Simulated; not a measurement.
# C3OH6, a composed functional: a self-consistent calculation at fixed positions

Program: an electronic-structure code (development build), plane waves with its own PAW datasets. The system is an isolated atom, molecule or cluster in a periodic box.

## Input

Lengths are in Å, energies in eV and positions fractional. Keys for the starting density, mixing and convergence are left out.

```yaml
crystal:
  lattice:
    - [12.368319, 0.0, 0.0]
    - [0.0, 13.131412, 0.0]
    - [0.0, 0.0, 15.158494]
  atoms:
    - { symbol: C, position: [0.443313919, 0.539438963, 0.399980003] }
    - { symbol: C, position: [0.456020189, 0.470271567, 0.466903006] }
    - { symbol: O, position: [0.426934422, 0.493867708, 0.556522329] }
    - { symbol: C, position: [0.523575939, 0.533589727, 0.595480151] }
    - { symbol: H, position: [0.461568663, 0.518949314, 0.336728135] }
    - { symbol: H, position: [0.412690783, 0.611291492, 0.41997088] }
    - { symbol: H, position: [0.483960039, 0.388708508, 0.44978559] }
    - { symbol: H, position: [0.546335808, 0.597967314, 0.556931933] }
    - { symbol: H, position: [0.587309217, 0.472156681, 0.591978897] }
    - { symbol: H, position: [0.508505445, 0.543884538, 0.663271865] }
kpoints:
  mp_grid: { grid: [1, 1, 1], shift: [0.0, 0.0, 0.0] }
magnetization:
  spin_polarized: true
scf:
  occupations: { method: fermi_dirac }
hamiltonian:
  pseudopotentials: { kind: paw }
  xc: { exchange: { pbe: 0.58, rpw86: 0.42 }, correlation: pbe }
total_charge: -1
basis:
  ecutwfc: 420
```

## Result

- Free energy: -1422.8812 eV per cell, -142.2881 eV per atom (its zero depends on the PAW datasets)
- Energy extrapolated to zero smearing: -1422.7967 eV per cell
- Valence electrons: 25
- k-points at the start of the run: 1
- Spin: collinear, with every site's spin moment under 0.01 μB

Electrons near each atom are the smooth valence density's integral over a sphere (radii in Å: C 1.06, O 0.95, H 0.66). The spheres may overlap, only waves up to 11 Å⁻¹ are summed, and the values aren't ionic charges.

| Atom | Electrons |
|---|---|
| C 1 | 4.62 |
| C 2 | 4.55 |
| O 3 | 5.91 |
| C 4 | 4.77 |
| H 5 | 0.95 |
| H 6 | 0.90 |
| H 7 | 0.80 |
| H 8 | 0.92 |
| H 9 | 0.85 |
| H 10 | 0.93 |

Long-wave Fourier components of the smooth valence density, as its integral over the cell times exp(-iG·r), in electrons:

| h k l | d, Å | Re | Im |
|---|---|---|---|
| 0 0 1 | 15.159 | -20.3 | 1.27 |
| 0 1 0 | 13.131 | -22.5 | 1.58 |
| 1 0 0 | 12.368 | -21.9 | -4.48 |
| 0 1 1 | 9.925 | 19.0 | -2.40 |
| 0 1 -1 | 9.925 | 19.1 | 0.34 |
| 1 0 1 | 9.583 | 17.3 | 2.86 |
| 1 0 -1 | 9.583 | 19.8 | 5.25 |
| 1 1 0 | 9.003 | 20.6 | 2.89 |
| 1 -1 0 | 9.003 | 20.4 | 5.75 |
| 1 1 1 | 7.741 | -16.1 | -2.09 |
| 1 1 -1 | 7.741 | -18.6 | -3.80 |
| 1 -1 1 | 7.741 | -16.4 | -3.11 |
| 1 -1 -1 | 7.741 | -18.3 | -6.47 |
| 0 0 2 | 7.579 | 11.6 | -2.31 |

This state isn't known to be the ground state.
